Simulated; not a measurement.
# C6N2Br2, PBE: a self-consistent calculation at fixed positions

Program: an electronic-structure code (development build), plane waves with its own PAW datasets. The cell matches entry 7155755 of the Crystallography Open Database, at 0.985 times its volume per atom.

## Input

Lengths are in Å, energies in eV and positions fractional. Keys for the starting density, mixing and convergence are left out.

```yaml
crystal:
  lattice:
    - [5.068768, 0.0, 0.0]
    - [0.0, 6.141616, 0.0]
    - [-0.616708, 0.0, 6.140671]
  atoms:
    - { symbol: C, position: [0.0347, 0.25, 0.7405] }
    - { symbol: C, position: [0.9653, 0.75, 0.2595] }
    - { symbol: C, position: [0.8902, 0.25, 0.8805] }
    - { symbol: C, position: [0.1098, 0.75, 0.1195] }
    - { symbol: C, position: [0.7189, 0.25, 0.039] }
    - { symbol: C, position: [0.2811, 0.75, 0.961] }
    - { symbol: "N", position: [0.5766, 0.25, 0.1721] }
    - { symbol: "N", position: [0.4234, 0.75, 0.8279] }
    - { symbol: Br, position: [0.24708, 0.25, 0.52785] }
    - { symbol: Br, position: [0.75292, 0.75, 0.47215] }
kpoints:
  mp_grid: { grid: [4, 3, 3], shift: [0.5, 0.5, 0.0] }
magnetization:
  spin_polarized: false
scf:
  occupations: { method: fermi_dirac }
  lower_state_search: "off"
hamiltonian:
  pseudopotentials: { kind: paw }
  xc: pbe
basis:
  ecutwfc: 420
```

## Result

- Free energy: -7832.1129 eV per cell, -783.2113 eV per atom (its zero depends on the PAW datasets)
- Energy extrapolated to zero smearing: -7832.1129 eV per cell
- Valence electrons: 48
- k-points at the start of the run: 12
- Spin: not polarised

Electrons near each atom are the smooth valence density's integral over a sphere (radii in Å: C 1.06, N 1.02, Br 1.40). The spheres may overlap, only waves up to 11 Å⁻¹ are summed, and the values aren't ionic charges.

| Atom | Electrons |
|---|---|
| C 1 | 4.51 |
| C 2 | 4.51 |
| C 3 | 4.80 |
| C 4 | 4.80 |
| C 5 | 5.06 |
| C 6 | 5.06 |
| N 7 | 5.29 |
| N 8 | 5.29 |
| Br 9 | 6.27 |
| Br 10 | 6.27 |

Long-wave Fourier components of the smooth valence density, as the integral over the cell of the density times exp(-iG·r), in electrons:

| h k l | d, Å | Re | Im |
|---|---|---|---|
| 0 0 1 | 6.141 | 4.63 | 0.00 |
| 1 0 0 | 5.043 | 2.56 | 0.00 |
| 0 1 1 | 4.342 | 2.97 | 0.00 |
| 0 1 -1 | 4.342 | -2.97 | 0.00 |
| 1 0 -1 | 4.104 | -6.38 | 0.00 |
| 1 1 0 | 3.898 | 3.52 | 0.00 |
| 1 -1 0 | 3.898 | -3.52 | 0.00 |
| 1 0 1 | 3.719 | 2.94 | 0.00 |
| 1 1 -1 | 3.412 | 1.61 | 0.00 |
| 1 -1 -1 | 3.412 | -1.61 | 0.00 |
| 1 1 1 | 3.181 | 27.3 | 0.00 |
| 1 -1 1 | 3.181 | -27.3 | 0.00 |
| 0 2 0 | 3.071 | -26.5 | 0.00 |
| 0 0 2 | 3.070 | 1.16 | 0.00 |

This state isn't known to be the ground state.
